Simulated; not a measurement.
# Tm2N2, r2SCAN +U: a self-consistent calculation at fixed positions

Program: an electronic-structure code (development build), plane waves with its own PAW datasets. The cell is a known structure type with other elements put in, at an estimated volume. It was generated, and needn't be a real material.

## Input

Lengths are in Å, energies in eV and positions fractional. Keys for the starting density, mixing and convergence are left out.

```yaml
crystal:
  lattice:
    - [4.77862382, 2.38931191, 2.38931191]
    - [2.38931191, 4.77862382, 2.38931191]
    - [2.38931191, 2.38931191, 4.77862382]
  symmetry: { detect: false, time_reversal: true }
  atoms:
    - { symbol: Tm, position: [0.0, 0.0, 0.0], spin: 2.0 }
    - { symbol: Tm, position: [0.5, 0.5, 0.5], spin: 2.0 }
    - { symbol: "N", position: [0.25, 0.25, 0.25] }
    - { symbol: "N", position: [0.75, 0.75, 0.75] }
kpoints:
  mp_grid: { grid: [6, 6, 6], shift: [0.0, 0.0, 0.0] }
magnetization:
  spin_polarized: true
scf:
  occupations: { method: fermi_dirac, width: 0.0129 }
hamiltonian:
  pseudopotentials: { kind: paw }
  xc: r2scan
  hubbard:
    projectors: all-electron-ortho-atomic
    sites: [{ species: Tm, l: f, u_eff: 6.36 }]
basis:
  ecutwfc: 500
```

## Result

- Free energy: -26622.3350 eV per cell, -6655.5838 eV per atom (its zero depends on the PAW datasets)
- Energy extrapolated to zero smearing: -26622.3350 eV per cell
- Valence electrons: 56
- k-points at the start of the run: 112
- Spin: collinear
- Total spin moment of the cell: about 4.0 μB

Electrons near each atom are the smooth valence density's integral over a sphere (radii in Å: Tm 1.40, N 1.02). The spheres may overlap, only waves up to 11 Å⁻¹ are summed, and the values aren't ionic charges. The spin moments are the program's own, from other spheres that don't overlap.

| Atom | Electrons | Spin moment, μB |
|---|---|---|
| Tm 1 | 20.93 | 2.00 |
| Tm 2 | 20.93 | 2.00 |
| N 3 | 4.93 | -0.03 |
| N 4 | 4.93 | -0.03 |

Long-wave Fourier components of the smooth valence density, as its integral over the cell times exp(-iG·r), in electrons:

| h k l | d, Å | Re | Im |
|---|---|---|---|
| 0 1 1 | 2.759 | 23.1 | 0.00 |
| 1 0 1 | 2.759 | 23.1 | 0.00 |
| 1 1 0 | 2.759 | 23.1 | 0.00 |
| 2 2 2 | 2.759 | 23.1 | 0.00 |
| 1 1 2 | 2.389 | 32.4 | 0.00 |
| 1 2 1 | 2.389 | 32.4 | 0.00 |
| 2 1 1 | 2.389 | 32.4 | 0.00 |
| 2 2 3 | 1.839 | 0.03 | 0.00 |
| 2 3 2 | 1.839 | -0.04 | 0.00 |
| 0 1 -1 | 1.690 | 21.7 | 0.00 |
| 1 0 -1 | 1.690 | 21.7 | 0.00 |
| 1 -1 0 | 1.690 | 21.6 | 0.00 |
| 2 3 3 | 1.690 | 21.7 | 0.00 |
| 3 2 3 | 1.690 | 21.7 | 0.00 |

This state isn't known to be the ground state. An open f shell has many self-consistent states, and a run often ends in a higher one.
